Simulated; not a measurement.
# F4S4Hg6, a composed functional: a self-consistent calculation at fixed positions

Program: an electronic-structure code (development build), plane waves with its own PAW datasets. The cell is a slab in vacuum. It was generated, and needn't be a real material.

## Input

Lengths are in Å, energies in eV and positions fractional. Keys for the starting density, mixing and convergence are left out.

```yaml
crystal:
  lattice:
    - [7.110736, 0.0, 0.0]
    - [-0.010355, 11.940316, 0.0]
    - [0.0, 0.0, 10.719792]
  atoms:
    - { symbol: F, position: [0.20325, 0.638628, 0.276406] }
    - { symbol: F, position: [0.195429, 0.178777, 0.202318] }
    - { symbol: F, position: [0.541855, 0.355492, 0.041991] }
    - { symbol: F, position: [0.647976, 0.893935, 0.070227] }
    - { symbol: S, position: [0.701411, 0.139047, 0.273857] }
    - { symbol: S, position: [0.04278, 0.433075, 0.04256] }
    - { symbol: S, position: [0.707036, 0.607055, 0.198024] }
    - { symbol: S, position: [0.140927, 0.894541, 0.068297] }
    - { symbol: Hg, position: [0.508424, 0.10023, 0.092024] }
    - { symbol: Hg, position: [0.291621, 0.431413, 0.204703] }
    - { symbol: Hg, position: [0.951339, 0.016554, 0.195694] }
    - { symbol: Hg, position: [0.51049, 0.764128, 0.254878] }
    - { symbol: Hg, position: [0.854234, 0.308691, 0.174277] }
    - { symbol: Hg, position: [0.949826, 0.730414, 0.125385] }
kpoints:
  mp_grid: { grid: [3, 2, 1], shift: [0.0, 0.0, 0.0] }
magnetization:
  spin_polarized: false
scf:
  occupations: { method: fermi_dirac }
  lower_state_search: "off"
hamiltonian:
  pseudopotentials: { kind: paw }
  xc: { exchange: r2scan, correlation: pbe }
total_charge: -2
basis:
  ecutwfc: 500
```

## Result

- Free energy: -89812.0954 eV per cell, -6415.1497 eV per atom (its zero depends on the PAW datasets)
- Energy extrapolated to zero smearing: -89811.9576 eV per cell
- Valence electrons: 174
- k-points at the start of the run: 4
- Spin: not polarised

Electrons near each atom are the smooth valence density's integral over a sphere (radii in Å: F 0.96, S 1.32, Hg 1.40). The spheres may overlap, only waves up to 11 Å⁻¹ are summed, and the values aren't ionic charges.

| Atom | Electrons |
|---|---|
| F 1 | 6.65 |
| F 2 | 6.66 |
| F 3 | 6.64 |
| F 4 | 6.65 |
| S 5 | 5.35 |
| S 6 | 5.23 |
| S 7 | 5.28 |
| S 8 | 5.27 |
| Hg 9 | 18.45 |
| Hg 10 | 18.39 |
| Hg 11 | 18.54 |
| Hg 12 | 18.45 |
| Hg 13 | 18.47 |
| Hg 14 | 18.54 |

Long-wave Fourier components of the smooth valence density, as its integral over the cell times exp(-iG·r), in electrons:

| h k l | d, Å | Re | Im |
|---|---|---|---|
| 0 1 0 | 11.940 | 7.71 | -2.83 |
| 0 0 1 | 10.720 | 75.6 | -130 |
| 0 1 1 | 7.977 | 9.52 | -12.0 |
| 0 1 -1 | 7.977 | 8.34 | -6.05 |
| 1 0 0 | 7.111 | 3.50 | 8.89 |
| 1 -1 0 | 6.112 | -2.20 | 15.8 |
| 1 1 0 | 6.107 | -2.19 | 19.9 |
| 0 2 0 | 5.970 | -13.9 | 3.64 |
| 1 0 1 | 5.926 | 8.26 | 3.66 |
| 1 0 -1 | 5.926 | 0.30 | 15.9 |
| 0 0 2 | 5.360 | -50.0 | -82.1 |
| 1 -1 1 | 5.309 | 19.8 | -19.1 |
| 1 -1 -1 | 5.309 | -28.8 | -10.9 |
| 1 1 1 | 5.306 | -2.99 | 14.1 |

This state isn't known to be the ground state.
